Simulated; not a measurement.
# Hf2B2F8, r2SCAN: a self-consistent calculation at fixed positions

Program: an electronic-structure code (development build), plane waves with its own PAW datasets. The cell is a slab in vacuum. It was generated, and needn't be a real material.

## Input

Lengths are in Å, energies in eV and positions fractional. Keys for the starting density, mixing and convergence are left out.

```yaml
crystal:
  lattice:
    - [5.65992, 0.0, 0.0]
    - [-1.567816, -5.318933, 0.0]
    - [0.0, 0.0, 12.917274]
  atoms:
    - { symbol: Hf, position: [0.819076, 0.684548, 0.046974] }
    - { symbol: Hf, position: [0.655761, 0.849824, 0.309505] }
    - { symbol: B, position: [0.030126, 0.488178, 0.218943] }
    - { symbol: B, position: [0.409128, 0.055407, 0.144718] }
    - { symbol: F, position: [0.190233, 0.001645, 0.073757] }
    - { symbol: F, position: [0.84789, 0.671322, 0.225156] }
    - { symbol: F, position: [0.532132, 0.347253, 0.084534] }
    - { symbol: F, position: [0.053539, 0.464436, 0.099568] }
    - { symbol: F, position: [0.284623, 0.580037, 0.279036] }
    - { symbol: F, position: [0.399521, 0.087847, 0.273807] }
    - { symbol: F, position: [0.937637, 0.23051, 0.284385] }
    - { symbol: F, position: [0.624404, 0.893469, 0.12918] }
kpoints:
  mp_grid: { grid: [4, 4, 1], shift: [0.0, 0.5, 0.0] }
magnetization:
  spin_polarized: false
scf:
  occupations: { method: fermi_dirac }
  lower_state_search: "off"
hamiltonian:
  pseudopotentials: { kind: paw }
  xc: r2scan
basis:
  ecutwfc: 500
```

## Result

- Free energy: -38250.2136 eV per cell, -3187.5178 eV per atom (its zero depends on the PAW datasets)
- Energy extrapolated to zero smearing: -38249.9438 eV per cell
- Valence electrons: 114
- k-points at the start of the run: 8
- Spin: not polarised

Electrons near each atom are the smooth valence density's integral over a sphere (radii in Å: Hf 1.40, B 1.15, F 0.96). The spheres may overlap, only waves up to 11 Å⁻¹ are summed, and the values aren't ionic charges.

| Atom | Electrons |
|---|---|
| Hf 1 | 23.86 |
| Hf 2 | 23.87 |
| B 3 | 3.37 |
| B 4 | 3.12 |
| F 5 | 6.77 |
| F 6 | 6.84 |
| F 7 | 6.73 |
| F 8 | 6.77 |
| F 9 | 6.75 |
| F 10 | 6.71 |
| F 11 | 6.73 |
| F 12 | 6.79 |

Long-wave Fourier components of the smooth valence density, as its integral over the cell times exp(-iG·r), in electrons:

| h k l | d, Å | Re | Im |
|---|---|---|---|
| 0 0 1 | 12.917 | 36.9 | -78.3 |
| 0 0 2 | 6.459 | -16.2 | -18.9 |
| 1 0 0 | 5.429 | -2.28 | 32.6 |
| 0 1 0 | 5.319 | 3.13 | 33.6 |
| 1 0 1 | 5.005 | 30.2 | 17.8 |
| 1 0 -1 | 5.005 | -7.75 | 3.59 |
| 0 1 1 | 4.918 | 8.17 | 3.79 |
| 0 1 -1 | 4.918 | -31.4 | 18.9 |
| 1 -1 0 | 4.486 | 14.4 | 1.69 |
| 0 0 3 | 4.306 | 30.2 | -7.13 |
| 1 -1 1 | 4.238 | 24.7 | -32.0 |
| 1 -1 -1 | 4.238 | -3.97 | -24.1 |
| 1 0 2 | 4.156 | 12.7 | -7.94 |
| 1 0 -2 | 4.156 | 12.0 | 12.1 |

This state isn't known to be the ground state.
